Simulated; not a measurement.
# SnLi, PBE: a self-consistent calculation at fixed positions

Program: an electronic-structure code (development build), plane waves with its own PAW datasets. The system is an isolated atom, molecule or cluster in a periodic box.

## Input

Lengths are in Å, energies in eV and positions fractional. Keys for the starting density, mixing and convergence are left out.

```yaml
crystal:
  lattice:
    - [11.646193, 0.0, 0.0]
    - [0.0, 8.689087, 0.0]
    - [0.0, 0.0, 9.281451]
  atoms:
    - { symbol: Sn, position: [0.703284, 0.808121, 0.585933] }
    - { symbol: Li, position: [0.908113, 0.828591, 0.599045] }
kpoints:
  mp_grid: { grid: [1, 1, 1], shift: [0.0, 0.0, 0.0] }
magnetization:
  spin_polarized: false
scf:
  occupations: { method: fermi_dirac }
  lower_state_search: "off"
hamiltonian:
  pseudopotentials: { kind: paw }
  xc: pbe
basis:
  ecutwfc: 420
```

## Result

- Free energy: -6225.1012 eV per cell, -3112.5506 eV per atom (its zero depends on the PAW datasets)
- Energy extrapolated to zero smearing: -6224.9525 eV per cell
- Valence electrons: 17
- k-points at the start of the run: 1
- Spin: not polarised

Electrons near each atom are the smooth valence density's integral over a sphere (radii in Å: Sn 1.40, Li 1.40). The spheres may overlap, only waves up to 11 Å⁻¹ are summed, and the values aren't ionic charges.

| Atom | Electrons |
|---|---|
| Sn 1 | 12.09 |
| Li 2 | 2.56 |

Long-wave Fourier components of the smooth valence density, as its integral over the cell times exp(-iG·r), in electrons:

| h k l | d, Å | Re | Im |
|---|---|---|---|
| 1 0 0 | 11.646 | -1.78 | 14.5 |
| 0 0 1 | 9.281 | -13.4 | 8.27 |
| 0 1 0 | 8.689 | 5.85 | 14.5 |
| 1 0 1 | 7.258 | -5.51 | -12.2 |
| 1 0 -1 | 7.258 | 8.54 | -10.8 |
| 1 1 0 | 6.964 | -12.8 | 3.30 |
| 1 -1 0 | 6.964 | 12.0 | 6.58 |
| 0 1 1 | 6.343 | -11.7 | -8.61 |
| 0 1 -1 | 6.343 | 2.44 | -14.4 |
| 2 0 0 | 5.823 | -8.95 | -4.14 |
| 1 1 1 | 5.571 | 8.48 | -8.72 |
| 1 1 -1 | 5.571 | 12.0 | 3.61 |
| 1 -1 1 | 5.571 | -12.7 | 0.62 |
| 1 -1 -1 | 5.571 | -6.51 | -11.3 |

This state isn't known to be the ground state.
